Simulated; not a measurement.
# IrGa, PBE: a self-consistent calculation at fixed positions

Program: an electronic-structure code (development build), plane waves with its own PAW datasets. The cell is strained, with displaced atoms. It was generated, and needn't be a real material.

## Input

Lengths are in Å, energies in eV and positions fractional. Keys for the starting density, mixing and convergence are left out.

```yaml
crystal:
  lattice:
    - [3.163193, 0.016476, 0.032201]
    - [0.016476, 2.941004, -0.099743]
    - [0.032201, -0.099743, 3.195199]
  atoms:
    - { symbol: Ir, position: [0.49636, 0.503484, 0.477075] }
    - { symbol: Ga, position: [0.057538, 0.979907, 0.010699] }
kpoints:
  mp_grid: { grid: [6, 6, 6], shift: [0.5, 0.0, 0.5] }
magnetization:
  spin_polarized: false
scf:
  occupations: { method: fermi_dirac }
  lower_state_search: "off"
hamiltonian:
  pseudopotentials: { kind: paw }
  xc: pbe
basis:
  ecutwfc: 420
```

## Result

- Free energy: -15718.8996 eV per cell, -7859.4498 eV per atom (its zero depends on the PAW datasets)
- Energy extrapolated to zero smearing: -15718.8876 eV per cell
- Valence electrons: 30
- k-points at the start of the run: 108
- Spin: not polarised

Electrons near each atom are the smooth valence density's integral over a sphere (radii in Å: Ir 1.40, Ga 1.40). The spheres may overlap, only waves up to 11 Å⁻¹ are summed, and the values aren't ionic charges.

| Atom | Electrons |
|---|---|
| Ir 1 | 16.03 |
| Ga 2 | 12.41 |

Long-wave Fourier components of the smooth valence density, as its integral over the cell times exp(-iG·r), in electrons:

| h k l | d, Å | Re | Im |
|---|---|---|---|
| 0 0 1 | 3.189 | -1.11 | -2.17 |
| 1 0 0 | 3.163 | -1.76 | -3.58 |
| 0 1 0 | 2.936 | -0.86 | 1.36 |
| 1 0 1 | 2.269 | 13.8 | -1.99 |
| 0 1 -1 | 2.234 | 14.1 | 0.31 |
| 1 0 -1 | 2.223 | 13.9 | -2.99 |
| 1 1 0 | 2.165 | 13.7 | -1.70 |
| 1 -1 0 | 2.139 | 12.8 | -3.12 |
| 0 1 1 | 2.093 | 13.2 | 1.17 |
| 1 -1 1 | 1.829 | 0.80 | -4.32 |
| 1 1 -1 | 1.820 | 1.66 | -0.41 |
| 1 1 1 | 1.764 | 1.60 | -2.50 |
| 1 -1 -1 | 1.728 | 1.41 | -2.08 |
| 0 0 2 | 1.595 | 8.93 | 0.20 |

This state isn't known to be the ground state.
